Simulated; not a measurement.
# K4O6Pb4, a composed functional: a self-consistent calculation at fixed positions

Program: an electronic-structure code (development build), plane waves with its own PAW datasets. The cell is disordered. It was generated, and needn't be a real material. It carries a charge of -1 e.

## Input

Lengths are in Å, energies in eV and positions fractional. Keys for the starting density, mixing and convergence are left out.

```yaml
crystal:
  lattice:
    - [7.246201, -0.408234, -0.997692]
    - [0.585664, 6.63709, 1.405994]
    - [-0.016167, -2.053153, 6.522921]
  atoms:
    - { symbol: K, position: [0.327144, 0.999746, 0.990547] }
    - { symbol: K, position: [0.823107, 0.527278, 0.536675] }
    - { symbol: K, position: [0.329477, 0.591058, 0.602609] }
    - { symbol: K, position: [0.601902, 0.450878, 0.038375] }
    - { symbol: O, position: [0.67762, 0.772583, 0.833594] }
    - { symbol: O, position: [0.374719, 0.890395, 0.372053] }
    - { symbol: O, position: [0.093552, 0.359652, 0.790524] }
    - { symbol: O, position: [0.04996, 0.873984, 0.68274] }
    - { symbol: O, position: [0.08887, 0.480734, 0.269797] }
    - { symbol: O, position: [0.222905, 0.397751, 0.051342] }
    - { symbol: Pb, position: [0.885095, 0.074938, 0.027898] }
    - { symbol: Pb, position: [0.175286, 0.13358, 0.514702] }
    - { symbol: Pb, position: [0.698003, 0.953997, 0.358361] }
    - { symbol: Pb, position: [0.001437, 0.661527, 0.990345] }
kpoints:
  mp_grid: { grid: [3, 3, 3], shift: [0.0, 0.0, 0.5] }
magnetization:
  spin_polarized: false
scf:
  occupations: { method: fermi_dirac }
  lower_state_search: "off"
hamiltonian:
  pseudopotentials: { kind: paw }
  xc: { exchange: pbe, correlation: lda }
total_charge: -1
basis:
  ecutwfc: 420
```

## Result

- Free energy: -57685.3165 eV per cell, -4120.3797 eV per atom (its zero depends on the PAW datasets)
- Energy extrapolated to zero smearing: -57685.2033 eV per cell
- Valence electrons: 129
- k-points at the start of the run: 14
- Spin: not polarised

Electrons near each atom are the smooth valence density's integral over a sphere (radii in Å: K 1.40, O 0.95, Pb 1.40). The spheres may overlap, only waves up to 11 Å⁻¹ are summed, and the values aren't ionic charges.

| Atom | Electrons |
|---|---|
| K 1 | 7.90 |
| K 2 | 7.89 |
| K 3 | 7.88 |
| K 4 | 7.89 |
| O 5 | 5.47 |
| O 6 | 5.51 |
| O 7 | 5.49 |
| O 8 | 5.50 |
| O 9 | 5.45 |
| O 10 | 5.40 |
| Pb 11 | 12.00 |
| Pb 12 | 11.91 |
| Pb 13 | 12.00 |
| Pb 14 | 11.98 |

Long-wave Fourier components of the smooth valence density, as the integral over the cell of the density times exp(-iG·r), in electrons:

| h k l | d, Å | Re | Im |
|---|---|---|---|
| 1 0 0 | 7.277 | 22.6 | -6.12 |
| 0 1 0 | 6.778 | 5.82 | 7.60 |
| 0 0 1 | 6.761 | 8.44 | -0.48 |
| 1 0 -1 | 5.266 | 1.37 | 0.03 |
| 0 1 -1 | 5.035 | -1.61 | 6.57 |
| 1 -1 0 | 4.981 | 5.66 | 9.07 |
| 1 1 0 | 4.939 | -15.1 | -0.26 |
| 1 0 1 | 4.690 | 13.5 | 14.2 |
| 0 1 1 | 4.572 | -11.1 | -8.95 |
| 1 1 -1 | 4.305 | -1.28 | 10.1 |
| 1 -1 -1 | 4.027 | -7.62 | -14.6 |
| 1 -1 1 | 3.994 | 7.17 | 7.52 |
| 1 1 1 | 3.732 | 10.5 | 17.2 |
| 2 0 0 | 3.638 | -10.4 | -7.73 |

This state isn't known to be the ground state.
